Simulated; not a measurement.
# TlAg2Pb4, r2SCAN: a self-consistent calculation at fixed positions

Program: an electronic-structure code (development build), plane waves with its own PAW datasets. The cell is a known structure type with other elements put in, at an estimated volume. It was generated, and needn't be a real material.

## Input

Lengths are in Å, energies in eV and positions fractional. Keys for the starting density, mixing and convergence are left out.

```yaml
crystal:
  lattice:
    - [0.0, 5.920541, 0.0]
    - [5.920541, 0.0, 0.0]
    - [2.96027, 2.96027, -5.920072]
  atoms:
    - { symbol: Tl, position: [0.0, 0.0, 0.0] }
    - { symbol: Ag, position: [0.5, 0.5, 0.0] }
    - { symbol: Pb, position: [0.37, 0.39, 0.74] }
    - { symbol: Pb, position: [0.61, 0.11, 0.26] }
    - { symbol: Pb, position: [0.89, 0.87, 0.74] }
    - { symbol: Pb, position: [0.13, 0.63, 0.26] }
    - { symbol: Ag, position: [0.75, 0.25, 0.5] }
kpoints:
  mp_grid: { grid: [4, 4, 3], shift: [0.0, 0.0, 0.5] }
magnetization:
  spin_polarized: false
scf:
  occupations: { method: fermi_dirac }
  lower_state_search: "off"
hamiltonian:
  pseudopotentials: { kind: paw }
  xc: r2scan
basis:
  ecutwfc: 500
```

## Result

- Free energy: -74343.7916 eV per cell, -10620.5417 eV per atom (its zero depends on the PAW datasets)
- Energy extrapolated to zero smearing: -74343.7216 eV per cell
- Valence electrons: 107
- k-points at the start of the run: 26
- Spin: not polarised

Electrons near each atom are the smooth valence density's integral over a sphere (radii in Å: Tl 1.40, Ag 1.40, Pb 1.40). The spheres may overlap, only waves up to 11 Å⁻¹ are summed, and the values aren't ionic charges.

| Atom | Electrons |
|---|---|
| Tl 1 | 11.75 |
| Ag 2 | 18.35 |
| Pb 3 | 12.17 |
| Pb 4 | 12.17 |
| Pb 5 | 12.17 |
| Pb 6 | 12.17 |
| Ag 7 | 18.35 |

Long-wave Fourier components of the smooth valence density, as its integral over the cell times exp(-iG·r), in electrons:

| h k l | d, Å | Re | Im |
|---|---|---|---|
| 0 0 1 | 5.920 | 7.87 | 0.00 |
| 0 1 0 | 5.295 | -6.10 | -14.4 |
| 0 1 1 | 5.295 | -6.11 | 14.4 |
| 1 0 0 | 5.295 | -6.10 | 14.4 |
| 1 0 1 | 5.295 | -6.11 | -14.4 |
| 1 1 1 | 4.186 | 9.05 | 0.00 |
| 1 -1 0 | 4.186 | 9.05 | 0.00 |
| 1 1 0 | 3.418 | 35.3 | 33.5 |
| 1 1 2 | 3.418 | 35.3 | -33.5 |
| 1 -1 1 | 3.418 | 35.3 | 33.5 |
| 1 -1 -1 | 3.418 | 35.3 | -33.5 |
| 0 1 2 | 3.284 | -5.81 | -14.8 |
| 0 1 -1 | 3.284 | -5.80 | 14.8 |
| 1 0 2 | 3.284 | -5.81 | 14.8 |

This state isn't known to be the ground state.
